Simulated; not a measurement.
# Pd4Ce2Ga6, PBE: a self-consistent calculation at fixed positions

Program: an electronic-structure code (development build), plane waves with its own PAW datasets. The cell is a slab in vacuum. It was generated, and needn't be a real material.

## Input

Lengths are in Å, energies in eV and positions fractional. Keys for the starting density, mixing and convergence are left out.

```yaml
crystal:
  lattice:
    - [4.229406, 0.0, 0.0]
    - [0.013332, 5.51617, 0.0]
    - [0.0, 0.0, 16.899476]
  atoms:
    - { symbol: Pd, position: [0.892467, 0.099499, 0.149933] }
    - { symbol: Pd, position: [0.866295, 0.562945, 0.427073] }
    - { symbol: Pd, position: [0.986334, 0.58118, 0.045041] }
    - { symbol: Pd, position: [0.909158, 0.091118, 0.337504] }
    - { symbol: Ce, position: [0.04306, 0.605356, 0.254322] }
    - { symbol: Ce, position: [0.875906, 0.136121, 0.53595] }
    - { symbol: Ga, position: [0.424643, 0.109538, 0.248011] }
    - { symbol: Ga, position: [0.475482, 0.55375, 0.516853] }
    - { symbol: Ga, position: [0.435787, 0.356906, 0.088643] }
    - { symbol: Ga, position: [0.469913, 0.868156, 0.37029] }
    - { symbol: Ga, position: [0.41499, 0.767361, 0.10261] }
    - { symbol: Ga, position: [0.43654, 0.354456, 0.394068] }
kpoints:
  mp_grid: { grid: [4, 3, 1], shift: [0.0, 0.0, 0.0] }
magnetization:
  spin_polarized: false
scf:
  occupations: { method: fermi_dirac }
  lower_state_search: "off"
hamiltonian:
  pseudopotentials: { kind: paw }
  xc: pbe
basis:
  ecutwfc: 420
```

## Result

- Free energy: -63742.0698 eV per cell, -5311.8391 eV per atom (its zero depends on the PAW datasets)
- Energy extrapolated to zero smearing: -63741.7305 eV per cell
- Valence electrons: 174
- k-points at the start of the run: 7
- Spin: not polarised

Electrons near each atom are the smooth valence density's integral over a sphere (radii in Å: Pd 1.40, Ce 1.40, Ga 1.40). The spheres may overlap, only waves up to 11 Å⁻¹ are summed, and the values aren't ionic charges.

| Atom | Electrons |
|---|---|
| Pd 1 | 17.20 |
| Pd 2 | 17.68 |
| Pd 3 | 17.28 |
| Pd 4 | 17.51 |
| Ce 5 | 9.33 |
| Ce 6 | 9.27 |
| Ga 7 | 12.17 |
| Ga 8 | 12.28 |
| Ga 9 | 12.15 |
| Ga 10 | 12.35 |
| Ga 11 | 12.21 |
| Ga 12 | 12.48 |

Long-wave Fourier components of the smooth valence density, as its integral over the cell times exp(-iG·r), in electrons:

| h k l | d, Å | Re | Im |
|---|---|---|---|
| 0 0 1 | 16.899 | -19.6 | -94.4 |
| 0 0 2 | 8.450 | 21.6 | -2.01 |
| 0 0 3 | 5.633 | -1.30 | -44.1 |
| 0 1 0 | 5.516 | -10.7 | -6.80 |
| 0 1 1 | 5.244 | -6.84 | -5.64 |
| 0 1 -1 | 5.244 | 9.49 | 17.5 |
| 0 1 2 | 4.619 | -41.9 | 14.3 |
| 0 1 -2 | 4.619 | -40.5 | 11.8 |
| 1 0 0 | 4.229 | -0.10 | 9.46 |
| 0 0 4 | 4.225 | -21.1 | -23.0 |
| 1 0 1 | 4.103 | 11.9 | -14.0 |
| 1 0 -1 | 4.103 | 8.12 | -12.7 |
| 0 1 3 | 3.941 | 14.3 | 30.8 |
| 0 1 -3 | 3.941 | -7.15 | -21.6 |

This state isn't known to be the ground state.
